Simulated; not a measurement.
# F6TiRb2K, a composed functional: a self-consistent calculation at fixed positions

Program: an electronic-structure code (development build), plane waves with its own PAW datasets. The cell is a slab in vacuum. It was generated, and needn't be a real material.

## Input

Lengths are in Å, energies in eV and positions fractional. Keys for the starting density, mixing and convergence are left out.

```yaml
crystal:
  lattice:
    - [6.434088, 0.0, 0.0]
    - [0.125128, 9.246366, 0.0]
    - [0.0, 0.0, 19.04283876]
  atoms:
    - { symbol: F, position: [0.611307, 0.622858, 0.46173317] }
    - { symbol: F, position: [0.137665, 0.12508, 0.44776229] }
    - { symbol: F, position: [0.688603, 0.100007, 0.44636202] }
    - { symbol: F, position: [0.180808, 0.60802, 0.46604198] }
    - { symbol: F, position: [0.395865, 0.394773, 0.54898102] }
    - { symbol: F, position: [0.436634, 0.836253, 0.53549425] }
    - { symbol: Ti, position: [0.412369, 0.612811, 0.55363798] }
    - { symbol: Rb, position: [0.878448, 0.345127, 0.53912071] }
    - { symbol: Rb, position: [0.909542, 0.886569, 0.54469509] }
    - { symbol: K, position: [0.359902, 0.103837, 0.52942749] }
kpoints:
  mp_grid: { grid: [3, 2, 1], shift: [0.5, 0.5, 0.0] }
magnetization:
  spin_polarized: false
scf:
  occupations: { method: cold, width: 0.16 }
  lower_state_search: "off"
hamiltonian:
  pseudopotentials: { kind: paw }
  xc: { exchange: { rpw86: 0.71, b88: 0.29 }, correlation: lda }
efield:
  axis: 3
  dipole_correction: true
  amplitude: -0.165
basis:
  ecutwfc: 420
```

## Result

- Free energy: -15732.6619 eV per cell, -1573.2662 eV per atom (its zero depends on the PAW datasets)
- Energy extrapolated to zero smearing: -15732.6565 eV per cell
- Valence electrons: 81
- k-points at the start of the run: 3
- Spin: not polarised

Electrons near each atom are the smooth valence density's integral over a sphere (radii in Å: F 0.96, Ti 1.40, Rb 1.40, K 1.40). The spheres may overlap, only waves up to 11 Å⁻¹ are summed, and the values aren't ionic charges.

| Atom | Electrons |
|---|---|
| F 1 | 6.55 |
| F 2 | 6.61 |
| F 3 | 6.55 |
| F 4 | 6.55 |
| F 5 | 6.66 |
| F 6 | 6.65 |
| Ti 7 | 10.55 |
| Rb 8 | 7.41 |
| Rb 9 | 7.41 |
| K 10 | 8.00 |

Long-wave Fourier components of the smooth valence density, as the integral over the cell of the density times exp(-iG·r), in electrons:

| h k l | d, Å | Re | Im |
|---|---|---|---|
| 0 0 1 | 19.043 | -76.9 | 5.47 |
| 0 0 2 | 9.521 | 65.5 | -9.69 |
| 0 1 0 | 9.246 | -1.89 | 2.60 |
| 0 1 1 | 8.318 | -0.53 | -5.61 |
| 0 1 -1 | 8.318 | 4.01 | 0.54 |
| 0 1 2 | 6.633 | 2.48 | 7.77 |
| 0 1 -2 | 6.633 | -5.30 | -2.86 |
| 1 0 0 | 6.434 | -14.6 | -9.83 |
| 0 0 3 | 6.348 | -49.1 | 12.1 |
| 1 0 1 | 6.095 | 16.5 | 5.57 |
| 1 0 -1 | 6.095 | 11.3 | 13.4 |
| 1 0 2 | 5.331 | -16.7 | -1.24 |
| 1 0 -2 | 5.331 | -7.12 | -15.7 |
| 1 1 0 | 5.315 | 9.59 | -3.77 |

This state isn't known to be the ground state.
